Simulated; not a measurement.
# Ta16Co8, r2SCAN: a self-consistent calculation at fixed positions

Program: an electronic-structure code (development build), plane waves with its own PAW datasets. The cell is strained, with displaced atoms. It was generated, and needn't be a real material.

## Input

Lengths are in Å, energies in eV and positions fractional. Keys for the starting density, mixing and convergence are left out.

```yaml
crystal:
  lattice:
    - [7.785784, 4.509152, -0.002313]
    - [-2.590086, 4.500189, 0.003462]
    - [-0.005762, 0.004651, 10.356705]
  atoms:
    - { symbol: Ta, position: [0.135796, 0.837755, 0.973508] }
    - { symbol: Ta, position: [0.668551, 0.299346, 0.024854] }
    - { symbol: Ta, position: [0.304685, 0.319293, 0.011837] }
    - { symbol: Ta, position: [0.835475, 0.848282, 0.001793] }
    - { symbol: Ta, position: [0.997813, 0.324232, 0.009865] }
    - { symbol: Ta, position: [0.495938, 0.799708, 0.995969] }
    - { symbol: Ta, position: [0.368305, 0.657573, 0.514836] }
    - { symbol: Ta, position: [0.825971, 0.234141, 0.491404] }
    - { symbol: Ta, position: [0.141822, 0.117685, 0.490612] }
    - { symbol: Ta, position: [0.658169, 0.687585, 0.492357] }
    - { symbol: Ta, position: [0.994455, 0.63469, 0.527599] }
    - { symbol: Ta, position: [0.498537, 0.187224, 0.510758] }
    - { symbol: Ta, position: [0.998062, 0.069734, 0.239999] }
    - { symbol: Ta, position: [0.531443, 0.456446, 0.258925] }
    - { symbol: Ta, position: [0.014212, 0.007085, 0.754161] }
    - { symbol: Ta, position: [0.476144, 0.522874, 0.752133] }
    - { symbol: Co, position: [0.173049, 0.522327, 0.255427] }
    - { symbol: Co, position: [0.665899, 0.05515, 0.254392] }
    - { symbol: Co, position: [0.178109, 0.484962, 0.7416] }
    - { symbol: Co, position: [0.680004, 0.923449, 0.777772] }
    - { symbol: Co, position: [0.312788, 0.992547, 0.262577] }
    - { symbol: Co, position: [0.80001, 0.520139, 0.281192] }
    - { symbol: Co, position: [0.351387, 0.035084, 0.703948] }
    - { symbol: Co, position: [0.842827, 0.513909, 0.75286] }
kpoints:
  mp_grid: { grid: [2, 4, 2], shift: [0.0, 0.5, 0.5] }
magnetization:
  spin_polarized: false
scf:
  occupations: { method: fermi_dirac }
  lower_state_search: "off"
hamiltonian:
  pseudopotentials: { kind: paw }
  xc: r2scan
basis:
  ecutwfc: 500
```

## Result

- Free energy: -200138.8495 eV per cell, -8339.1187 eV per atom (its zero depends on the PAW datasets)
- Energy extrapolated to zero smearing: -200138.2567 eV per cell
- Valence electrons: 344
- k-points at the start of the run: 8
- Spin: not polarised

Electrons near each atom are the smooth valence density's integral over a sphere (radii in Å: Ta 1.40, Co 1.39). The spheres may overlap, only waves up to 11 Å⁻¹ are summed, and the values aren't ionic charges.

| Atom | Electrons |
|---|---|
| Ta 1 | 11.17 |
| Ta 2 | 11.02 |
| Ta 3 | 10.92 |
| Ta 4 | 11.11 |
| Ta 5 | 11.21 |
| Ta 6 | 10.91 |
| Ta 7 | 11.22 |
| Ta 8 | 11.17 |
| Ta 9 | 11.00 |
| Ta 10 | 11.20 |
| Ta 11 | 11.05 |
| Ta 12 | 11.15 |
| Ta 13 | 10.89 |
| Ta 14 | 11.08 |
| Ta 15 | 10.93 |
| Ta 16 | 10.95 |
| Co 17 | 16.13 |
| Co 18 | 16.55 |
| Co 19 | 16.34 |
| Co 20 | 16.31 |
| Co 21 | 16.17 |
| Co 22 | 16.58 |
| Co 23 | 16.46 |
| Co 24 | 16.25 |

Long-wave Fourier components of the smooth valence density, as its integral over the cell times exp(-iG·r), in electrons:

| h k l | d, Å | Re | Im |
|---|---|---|---|
| 0 0 1 | 10.357 | -7.47 | 0.20 |
| 1 0 0 | 8.997 | 0.40 | 3.47 |
| 1 0 -1 | 6.794 | 0.37 | -0.21 |
| 1 0 1 | 6.790 | 15.2 | 6.02 |
| 0 1 0 | 5.192 | -4.54 | -5.03 |
| 0 0 2 | 5.178 | -38.2 | 0.88 |
| 0 1 1 | 4.644 | -10.1 | 0.00 |
| 0 1 -1 | 4.639 | 25.0 | 2.87 |
| 1 1 0 | 4.502 | -19.0 | -8.42 |
| 2 0 0 | 4.499 | -22.8 | -5.79 |
| 1 -1 0 | 4.492 | -10.6 | -0.62 |
| 1 0 -2 | 4.489 | 16.2 | -1.29 |
| 1 0 2 | 4.487 | -12.4 | 5.32 |
| 1 1 1 | 4.130 | -0.69 | -5.55 |

This state isn't known to be the ground state.
